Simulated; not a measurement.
# Cs2Rb2I6, a composed functional: a self-consistent calculation at fixed positions

Program: an electronic-structure code (development build), plane waves with its own PAW datasets. The cell is a known structure type with other elements put in, then strained and with its atoms displaced. It was generated, and needn't be a real material.

## Input

Lengths are in Å, energies in eV and positions fractional. Keys for the starting density, mixing and convergence are left out.

```yaml
crystal:
  lattice:
    - [8.314122, -0.064515, 0.002261]
    - [-4.212933, 7.141576, -0.033485]
    - [0.001894, -0.031298, 6.974391]
  atoms:
    - { symbol: Cs, position: [0.32181, 0.647295, 0.767742] }
    - { symbol: Cs, position: [0.669491, 0.335907, 0.254232] }
    - { symbol: Rb, position: [0.981181, 0.971001, 0.991966] }
    - { symbol: Rb, position: [0.009297, 0.989722, 0.512731] }
    - { symbol: I, position: [0.168837, 0.345415, 0.239034] }
    - { symbol: I, position: [0.810871, 0.156133, 0.741536] }
    - { symbol: I, position: [0.693549, 0.863709, 0.254683] }
    - { symbol: I, position: [0.840971, 0.659258, 0.727755] }
    - { symbol: I, position: [0.137671, 0.826443, 0.26153] }
    - { symbol: I, position: [0.305189, 0.130616, 0.758569] }
kpoints:
  mp_grid: { grid: [3, 3, 3], shift: [0.0, 0.5, 0.5] }
magnetization:
  spin_polarized: false
scf:
  occupations: { method: methfessel_paxton, width: 0.077 }
  lower_state_search: "off"
hamiltonian:
  pseudopotentials: { kind: paw }
  xc: { exchange: { slater: 0.82, b88: 0.18 }, correlation: vwn5 }
basis:
  ecutwfc: 420
```

## Result

- Free energy: -61900.7746 eV per cell, -6190.0775 eV per atom (its zero depends on the PAW datasets)
- Energy extrapolated to zero smearing: -61900.7720 eV per cell
- Valence electrons: 138
- k-points at the start of the run: 14
- Spin: not polarised

Electrons near each atom are the smooth valence density's integral over a sphere (radii in Å: Cs 1.40, Rb 1.40, I 1.40). The spheres may overlap, only waves up to 11 Å⁻¹ are summed, and the values aren't ionic charges.

| Atom | Electrons |
|---|---|
| Cs 1 | 6.66 |
| Cs 2 | 6.66 |
| Rb 3 | 7.80 |
| Rb 4 | 7.85 |
| I 5 | 15.10 |
| I 6 | 15.10 |
| I 7 | 15.15 |
| I 8 | 15.19 |
| I 9 | 15.19 |
| I 10 | 15.18 |

Long-wave Fourier components of the smooth valence density, as its integral over the cell times exp(-iG·r), in electrons:

| h k l | d, Å | Re | Im |
|---|---|---|---|
| 1 -1 0 | 7.226 | 21.6 | -3.21 |
| 1 0 0 | 7.128 | 29.6 | 2.30 |
| 0 1 0 | 7.109 | 26.3 | 2.90 |
| 0 0 1 | 6.974 | -2.02 | 0.83 |
| 1 -1 1 | 5.031 | 15.5 | 0.73 |
| 1 -1 -1 | 5.006 | -14.7 | 5.28 |
| 0 1 -1 | 5.001 | -12.3 | -4.58 |
| 1 0 -1 | 4.995 | 9.03 | -1.16 |
| 1 0 1 | 4.975 | -12.7 | -4.91 |
| 0 1 1 | 4.956 | 11.3 | 0.28 |
| 2 -1 0 | 4.157 | -3.26 | -8.40 |
| 1 -2 0 | 4.145 | -5.11 | -5.29 |
| 1 1 0 | 4.090 | -3.40 | 8.53 |
| 2 -2 0 | 3.613 | -34.8 | -3.60 |

This state isn't known to be the ground state.
